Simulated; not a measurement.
# O6La2Mo, PBE: a self-consistent calculation at fixed positions

Program: an electronic-structure code (development build), plane waves with its own PAW datasets. The cell is a slab in vacuum. It was generated, and needn't be a real material.

## Input

Lengths are in Å, energies in eV and positions fractional. Keys for the starting density, mixing and convergence are left out.

```yaml
crystal:
  lattice:
    - [8.693489, 0.0, 0.0]
    - [0.965398, 4.078681, 0.0]
    - [0.0, 0.0, 16.407429]
  atoms:
    - { symbol: O, position: [0.986579, 0.277688, 0.163655] }
    - { symbol: O, position: [0.215704, 0.664817, 0.140658] }
    - { symbol: O, position: [0.915629, 0.795451, 0.047988] }
    - { symbol: O, position: [0.133414, 0.186189, 0.02229] }
    - { symbol: O, position: [0.598941, 0.709821, 0.148702] }
    - { symbol: O, position: [0.533586, 0.230017, 0.033815] }
    - { symbol: La, position: [0.74602, 0.128299, 0.130354] }
    - { symbol: La, position: [0.373516, 0.818607, 0.054493] }
    - { symbol: Mo, position: [0.156091, 0.431706, 0.209551] }
kpoints:
  mp_grid: { grid: [2, 5, 1], shift: [0.0, 0.5, 0.0] }
magnetization:
  spin_polarized: false
scf:
  occupations: { method: fermi_dirac }
  lower_state_search: "off"
hamiltonian:
  pseudopotentials: { kind: paw }
  xc: pbe
basis:
  ecutwfc: 420
```

## Result

- Free energy: -20855.7628 eV per cell, -2317.3070 eV per atom (its zero depends on the PAW datasets)
- Energy extrapolated to zero smearing: -20855.5128 eV per cell
- Valence electrons: 72
- k-points at the start of the run: 6
- Spin: not polarised

Electrons near each atom are the smooth valence density's integral over a sphere (radii in Å: O 0.95, La 1.40, Mo 1.40). The spheres may overlap, only waves up to 11 Å⁻¹ are summed, and the values aren't ionic charges.

| Atom | Electrons |
|---|---|
| O 1 | 5.55 |
| O 2 | 5.87 |
| O 3 | 5.33 |
| O 4 | 5.30 |
| O 5 | 5.55 |
| O 6 | 5.53 |
| La 7 | 8.29 |
| La 8 | 8.29 |
| Mo 9 | 13.34 |

Long-wave Fourier components of the smooth valence density, as its integral over the cell times exp(-iG·r), in electrons:

| h k l | d, Å | Re | Im |
|---|---|---|---|
| 0 0 1 | 16.407 | 48.5 | -42.6 |
| 1 0 0 | 8.460 | 5.82 | -9.56 |
| 0 0 2 | 8.204 | 5.94 | -45.2 |
| 1 0 1 | 7.519 | -6.41 | -11.1 |
| 1 0 -1 | 7.519 | 5.89 | 3.18 |
| 1 0 2 | 5.889 | -9.93 | 0.26 |
| 1 0 -2 | 5.889 | -7.57 | 5.12 |
| 0 0 3 | 5.469 | -12.5 | -18.2 |
| 1 0 3 | 4.593 | -0.46 | 5.55 |
| 1 0 -3 | 4.593 | -12.6 | -8.78 |
| 2 0 0 | 4.230 | -0.81 | -12.6 |
| 0 0 4 | 4.102 | -2.13 | 0.98 |
| 2 0 1 | 4.096 | -9.50 | 0.37 |
| 2 0 -1 | 4.096 | 13.9 | -7.70 |

This state isn't known to be the ground state.
